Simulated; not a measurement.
# Li2Cu2O4, r2SCAN: a self-consistent calculation at fixed positions

Program: an electronic-structure code (development build), plane waves with its own PAW datasets. The cell is a known structure type with other elements put in, at an estimated volume. It was generated, and needn't be a real material.

## Input

Lengths are in Å, energies in eV and positions fractional. Keys for the starting density, mixing and convergence are left out.

```yaml
crystal:
  lattice:
    - [5.21013651, 0.0, 0.0]
    - [0.0, 1.46106608, -2.40450109]
    - [-3.6907159, -5.4181885, 0.0]
  atoms:
    - { symbol: Li, position: [0.0, 0.0, 0.0] }
    - { symbol: Li, position: [0.5, 0.0, 0.5] }
    - { symbol: Cu, position: [0.0, 0.5, 0.5] }
    - { symbol: Cu, position: [0.5, 0.5, 0.0] }
    - { symbol: O, position: [0.444, 0.778, 0.778] }
    - { symbol: O, position: [0.944, 0.778, 0.278] }
    - { symbol: O, position: [0.056, 0.222, 0.722] }
    - { symbol: O, position: [0.556, 0.222, 0.222] }
kpoints:
  mp_grid: { grid: [5, 7, 4], shift: [0.0, 0.5, 0.5] }
magnetization:
  spin_polarized: true
scf:
  occupations: { method: cold, width: 0.1088 }
hamiltonian:
  pseudopotentials: { kind: paw }
  xc: r2scan
basis:
  ecutwfc: 500
```

## Result

- Free energy: -15942.7824 eV per cell, -1992.8478 eV per atom (its zero depends on the PAW datasets)
- Energy extrapolated to zero smearing: -15942.7824 eV per cell
- Valence electrons: 68
- k-points at the start of the run: 70
- Spin: collinear
- Total spin moment of the cell: about -4.0 μB

Electrons near each atom are the smooth valence density's integral over a sphere (radii in Å: Li 1.40, Cu 1.40, O 0.95). The spheres may overlap, only waves up to 11 Å⁻¹ are summed, and the values aren't ionic charges. The spin moments are the program's own, from other spheres that don't overlap.

| Atom | Electrons | Spin moment, μB |
|---|---|---|
| Li 1 | 2.71 | -0.01 |
| Li 2 | 2.71 | -0.01 |
| Cu 3 | 21.08 | -1.08 |
| Cu 4 | 21.08 | -1.08 |
| O 5 | 5.88 | -0.41 |
| O 6 | 5.88 | -0.41 |
| O 7 | 5.88 | -0.41 |
| O 8 | 5.88 | -0.41 |

Long-wave Fourier components of the smooth valence density, as its integral over the cell times exp(-iG·r), in electrons:

| h k l | d, Å | Re | Im |
|---|---|---|---|
| 1 0 -1 | 4.950 | -40.0 | 0.00 |
| 2 0 -2 | 2.475 | 21.5 | 0.00 |
| 1 0 1 | 2.405 | -19.7 | 0.00 |
| 0 1 0 | 2.405 | -19.7 | 0.00 |
| 0 1 -2 | 2.405 | -19.7 | 0.00 |
| 0 0 2 | 2.315 | 14.5 | 0.00 |
| 1 1 -1 | 2.315 | 14.5 | 0.00 |
| 1 -1 1 | 2.315 | 14.5 | 0.00 |
| 2 0 0 | 2.037 | 35.6 | 0.00 |
| 1 -1 -1 | 2.037 | 35.6 | 0.00 |
| 1 1 -3 | 2.037 | 35.6 | 0.00 |
| 2 1 -2 | 1.884 | -10.1 | 0.00 |
| 2 -1 0 | 1.884 | -10.1 | 0.00 |
| 1 0 -3 | 1.884 | -10.1 | 0.00 |

This state isn't known to be the ground state.
